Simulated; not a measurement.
# CoRuRh4S8, PBE: a self-consistent calculation at fixed positions

Program: an electronic-structure code (development build), plane waves with its own PAW datasets. The cell is a crystal's, with a point defect. It was generated, and needn't be a real material.

## Input

Lengths are in Å, energies in eV and positions fractional. Keys for the starting density, mixing and convergence are left out.

```yaml
crystal:
  lattice:
    - [-0.141262, 4.784272, 4.896824]
    - [4.805501, -0.204097, 4.95966]
    - [4.765361, 4.806968, -0.163958]
  atoms:
    - { symbol: Co, position: [0.001136, 0.000707, 0.003746] }
    - { symbol: Ru, position: [0.256998, 0.249585, 0.255479] }
    - { symbol: Rh, position: [0.621974, 0.625864, 0.635542] }
    - { symbol: Rh, position: [0.128756, 0.624691, 0.630917] }
    - { symbol: Rh, position: [0.644852, 0.625001, 0.115205] }
    - { symbol: Rh, position: [0.636995, 0.123131, 0.612905] }
    - { symbol: S, position: [0.375945, 0.382859, 0.400335] }
    - { symbol: S, position: [0.408097, 0.863719, 0.868605] }
    - { symbol: S, position: [0.384919, 0.372415, 0.856734] }
    - { symbol: S, position: [0.864213, 0.399254, 0.867133] }
    - { symbol: S, position: [0.842693, 0.385512, 0.385167] }
    - { symbol: S, position: [0.859124, 0.882998, 0.866558] }
    - { symbol: S, position: [0.378966, 0.851303, 0.392441] }
    - { symbol: S, position: [0.870226, 0.854293, 0.40748] }
kpoints:
  mp_grid: { grid: [3, 3, 3], shift: [0.5, 0.0, 0.5] }
magnetization:
  spin_polarized: false
scf:
  occupations: { method: fermi_dirac }
  lower_state_search: "off"
hamiltonian:
  pseudopotentials: { kind: paw }
  xc: pbe
basis:
  ecutwfc: 420
```

## Result

- Free energy: -43837.9912 eV per cell, -3131.2851 eV per atom (its zero depends on the PAW datasets)
- Energy extrapolated to zero smearing: -43837.8321 eV per cell
- Valence electrons: 149
- k-points at the start of the run: 14
- Spin: not polarised

Electrons near each atom are the smooth valence density's integral over a sphere (radii in Å: Co 1.39, Ru 1.40, Rh 1.40, S 1.32). The spheres may overlap, only waves up to 11 Å⁻¹ are summed, and the values aren't ionic charges.

| Atom | Electrons |
|---|---|
| Co 1 | 16.71 |
| Ru 2 | 15.34 |
| Rh 3 | 16.60 |
| Rh 4 | 16.55 |
| Rh 5 | 16.51 |
| Rh 6 | 16.60 |
| S 7 | 5.66 |
| S 8 | 5.50 |
| S 9 | 5.53 |
| S 10 | 5.51 |
| S 11 | 5.56 |
| S 12 | 5.53 |
| S 13 | 5.50 |
| S 14 | 5.50 |

Long-wave Fourier components of the smooth valence density, as its integral over the cell times exp(-iG·r), in electrons:

| h k l | d, Å | Re | Im |
|---|---|---|---|
| 0 1 0 | 5.798 | -7.11 | 9.12 |
| 0 0 1 | 5.731 | -7.44 | 10.5 |
| 1 0 0 | 5.703 | -6.58 | 10.9 |
| 1 1 1 | 5.485 | -6.98 | -9.10 |
| 1 1 0 | 5.005 | 1.29 | 0.51 |
| 1 0 1 | 4.891 | 2.58 | 0.54 |
| 0 1 1 | 4.853 | -0.67 | -0.10 |
| 0 1 -1 | 3.582 | 24.9 | 2.59 |
| 1 0 -1 | 3.523 | 24.7 | 2.14 |
| 1 -1 0 | 3.512 | 24.6 | -0.46 |
| 1 2 1 | 3.447 | 24.3 | -1.11 |
| 2 1 1 | 3.420 | 24.1 | -3.22 |
| 1 1 2 | 3.381 | 24.1 | -0.16 |
| 1 1 -1 | 3.050 | 24.6 | -27.4 |

This state isn't known to be the ground state.
